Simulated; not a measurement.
# TmSn6Nb6, revPBE: a self-consistent calculation at fixed positions

Program: an electronic-structure code (development build), plane waves with its own PAW datasets. The cell is a known structure type with other elements put in, at an estimated volume. It was generated, and needn't be a real material.

## Input

Lengths are in Å, energies in eV and positions fractional. Keys for the starting density, mixing and convergence are left out.

```yaml
crystal:
  lattice:
    - [5.805018, 0.0, 0.0]
    - [-2.902509, 5.027296, 0.0]
    - [0.0, 0.0, 9.604913]
  atoms:
    - { symbol: Tm, position: [0.0, 0.0, 0.0] }
    - { symbol: Sn, position: [0.3333, 0.6667, 0.5] }
    - { symbol: Sn, position: [0.6666, 0.3333, 0.5] }
    - { symbol: Sn, position: [0.3333, 0.6667, 0.0] }
    - { symbol: Sn, position: [0.6666, 0.3333, 0.0] }
    - { symbol: Sn, position: [0.0, 0.0, 0.33003] }
    - { symbol: Sn, position: [0.0, 0.0, 0.66997] }
    - { symbol: Nb, position: [0.0, 0.5, 0.24932] }
    - { symbol: Nb, position: [0.5, 0.0, 0.24932] }
    - { symbol: Nb, position: [0.5, 0.5, 0.24932] }
    - { symbol: Nb, position: [0.5, 0.0, 0.75068] }
    - { symbol: Nb, position: [0.0, 0.5, 0.75068] }
    - { symbol: Nb, position: [0.5, 0.5, 0.75068] }
kpoints:
  mp_grid: { grid: [4, 4, 2], shift: [0.0, 0.0, 0.0] }
magnetization:
  spin_polarized: false
scf:
  occupations: { method: fermi_dirac }
  lower_state_search: "off"
hamiltonian:
  pseudopotentials: { kind: paw }
  xc: revpbe
basis:
  ecutwfc: 420
```

## Result

- Free energy: -76448.2046 eV per cell, -5880.6311 eV per atom (its zero depends on the PAW datasets)
- Energy extrapolated to zero smearing: -76447.9114 eV per cell
- Valence electrons: 185
- k-points at the start of the run: 14
- Spin: not polarised

Electrons near each atom are the smooth valence density's integral over a sphere (radii in Å: Tm 1.40, Sn 1.40, Nb 1.40). The spheres may overlap, only waves up to 11 Å⁻¹ are summed, and the values aren't ionic charges.

| Atom | Electrons |
|---|---|
| Tm 1 | 20.82 |
| Sn 2 | 12.38 |
| Sn 3 | 12.38 |
| Sn 4 | 12.45 |
| Sn 5 | 12.45 |
| Sn 6 | 12.34 |
| Sn 7 | 12.34 |
| Nb 8 | 11.37 |
| Nb 9 | 11.37 |
| Nb 10 | 11.37 |
| Nb 11 | 11.37 |
| Nb 12 | 11.37 |
| Nb 13 | 11.37 |

Long-wave Fourier components of the smooth valence density, as its integral over the cell times exp(-iG·r), in electrons:

| h k l | d, Å | Re | Im |
|---|---|---|---|
| 0 0 1 | 9.605 | 9.59 | 0.00 |
| 0 1 0 | 5.027 | -0.55 | 0.00 |
| 1 0 0 | 5.027 | -0.56 | -0.01 |
| 1 -1 0 | 5.027 | -0.56 | -0.01 |
| 0 0 2 | 4.803 | -7.80 | 0.00 |
| 0 1 1 | 4.454 | 8.50 | 0.00 |
| 0 1 -1 | 4.454 | 8.50 | 0.00 |
| 1 0 1 | 4.454 | 8.50 | 0.00 |
| 1 0 -1 | 4.454 | 8.50 | 0.00 |
| 1 -1 1 | 4.454 | 8.50 | 0.00 |
| 1 -1 -1 | 4.454 | 8.50 | 0.00 |
| 0 1 2 | 3.473 | 4.62 | 0.00 |
| 0 1 -2 | 3.473 | 4.62 | 0.00 |
| 1 0 2 | 3.473 | 4.62 | -0.01 |

This state isn't known to be the ground state.
